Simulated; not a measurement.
# Bi2FeAg6, PBE: a self-consistent calculation at fixed positions

Program: an electronic-structure code (development build), plane waves with its own PAW datasets. The cell is a known structure type with other elements put in, then strained and with its atoms displaced. It was generated, and needn't be a real material.

## Input

Lengths are in Å, energies in eV and positions fractional. Keys for the starting density, mixing and convergence are left out.

```yaml
crystal:
  lattice:
    - [3.801719, 6.363495, 0.036199]
    - [-3.759631, 6.339196, -0.0082]
    - [0.022647, 0.008245, 3.747222]
  atoms:
    - { symbol: Bi, position: [0.317605, 0.350534, 0.001215] }
    - { symbol: Bi, position: [0.675599, 0.663806, 0.975128] }
    - { symbol: Fe, position: [0.002917, 0.992601, 0.509668] }
    - { symbol: Ag, position: [0.593011, 0.402345, 0.512155] }
    - { symbol: Ag, position: [0.401046, 0.996148, 0.501812] }
    - { symbol: Ag, position: [0.013066, 0.571944, 0.504007] }
    - { symbol: Ag, position: [0.235913, 0.769761, 0.982331] }
    - { symbol: Ag, position: [0.753571, 0.001365, 0.017246] }
    - { symbol: Ag, position: [0.004603, 0.242358, 0.017492] }
kpoints:
  mp_grid: { grid: [3, 3, 5], shift: [0.5, 0.5, 0.5] }
magnetization:
  spin_polarized: false
scf:
  occupations: { method: fermi_dirac }
  lower_state_search: "off"
hamiltonian:
  pseudopotentials: { kind: paw }
  xc: pbe
basis:
  ecutwfc: 420
```

## Result

- Free energy: -74812.1572 eV per cell, -8312.4619 eV per atom (its zero depends on the PAW datasets)
- Energy extrapolated to zero smearing: -74811.9766 eV per cell
- Valence electrons: 160
- k-points at the start of the run: 23
- Spin: not polarised

Electrons near each atom are the smooth valence density's integral over a sphere (radii in Å: Bi 1.40, Fe 1.40, Ag 1.40). The spheres may overlap, only waves up to 11 Å⁻¹ are summed, and the values aren't ionic charges.

| Atom | Electrons |
|---|---|
| Bi 1 | 12.95 |
| Bi 2 | 12.91 |
| Fe 3 | 15.51 |
| Ag 4 | 18.01 |
| Ag 5 | 18.00 |
| Ag 6 | 18.10 |
| Ag 7 | 18.12 |
| Ag 8 | 18.08 |
| Ag 9 | 18.11 |

Long-wave Fourier components of the smooth valence density, as its integral over the cell times exp(-iG·r), in electrons:

| h k l | d, Å | Re | Im |
|---|---|---|---|
| 1 0 0 | 6.516 | 11.7 | -2.89 |
| 0 1 0 | 6.479 | 8.51 | -0.92 |
| 1 1 0 | 6.351 | 8.44 | -0.99 |
| 1 -1 0 | 3.780 | -1.12 | -0.55 |
| 0 0 1 | 3.747 | 6.25 | 2.30 |
| 2 1 0 | 3.705 | -1.62 | 1.72 |
| 1 2 0 | 3.684 | 5.37 | -2.29 |
| 1 0 1 | 3.266 | 5.32 | -0.68 |
| 2 0 0 | 3.258 | 10.7 | -5.26 |
| 0 1 -1 | 3.255 | 7.49 | 3.34 |
| 0 2 0 | 3.239 | 18.5 | 6.21 |
| 1 1 1 | 3.233 | 3.19 | 2.41 |
| 0 1 1 | 3.232 | 0.04 | -1.14 |
| 1 0 -1 | 3.231 | 2.92 | 3.02 |

This state isn't known to be the ground state.
